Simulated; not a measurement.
# O2LiV, PBE: a self-consistent calculation at fixed positions

Program: an electronic-structure code (development build), plane waves with its own PAW datasets. The cell is a known structure type with other elements put in, at an estimated volume. It was generated, and needn't be a real material.

## Input

Lengths are in Å, energies in eV and positions fractional. Keys for the starting density, mixing and convergence are left out.

```yaml
crystal:
  lattice:
    - [2.816463, 0.0, 0.0]
    - [-1.408232, 2.439132, 0.0]
    - [0.0, 0.0, 5.11426]
  atoms:
    - { symbol: O, position: [0.3333, 0.6667, 0.235] }
    - { symbol: O, position: [0.6667, 0.3333, 0.765] }
    - { symbol: Li, position: [0.0, 0.0, 0.5] }
    - { symbol: V, position: [0.0, 0.0, 0.0] }
kpoints:
  mp_grid: { grid: [7, 7, 4], shift: [0.0, 0.0, 0.5] }
magnetization:
  spin_polarized: false
scf:
  occupations: { method: fermi_dirac }
  lower_state_search: "off"
hamiltonian:
  pseudopotentials: { kind: paw }
  xc: pbe
basis:
  ecutwfc: 420
```

## Result

- Free energy: -4255.7603 eV per cell, -1063.9401 eV per atom (its zero depends on the PAW datasets)
- Energy extrapolated to zero smearing: -4255.7282 eV per cell
- Valence electrons: 28
- k-points at the start of the run: 56
- Spin: not polarised

Electrons near each atom are the smooth valence density's integral over a sphere (radii in Å: O 0.95, Li 1.40, V 1.40). The spheres may overlap, only waves up to 11 Å⁻¹ are summed, and the values aren't ionic charges.

| Atom | Electrons |
|---|---|
| O 1 | 5.74 |
| O 2 | 5.74 |
| Li 3 | 3.42 |
| V 4 | 13.04 |

Long-wave Fourier components of the smooth valence density, as its integral over the cell times exp(-iG·r), in electrons:

| h k l | d, Å | Re | Im |
|---|---|---|---|
| 0 0 1 | 5.114 | 9.42 | 0.00 |
| 0 0 2 | 2.557 | 1.17 | 0.00 |
| 0 1 0 | 2.439 | 4.91 | 0.00 |
| 1 0 0 | 2.439 | 4.91 | 0.00 |
| 1 -1 0 | 2.439 | 4.90 | 0.00 |
| 0 1 1 | 2.202 | 10.3 | 0.00 |
| 0 1 -1 | 2.202 | -1.43 | 0.00 |
| 1 0 1 | 2.202 | -1.43 | 0.00 |
| 1 0 -1 | 2.202 | 10.3 | 0.00 |
| 1 -1 1 | 2.202 | 10.3 | 0.00 |
| 1 -1 -1 | 2.202 | -1.43 | 0.00 |
| 0 1 2 | 1.765 | 9.45 | 0.00 |
| 0 1 -2 | 1.765 | 7.88 | 0.00 |
| 1 0 2 | 1.765 | 7.88 | 0.00 |

This state isn't known to be the ground state.
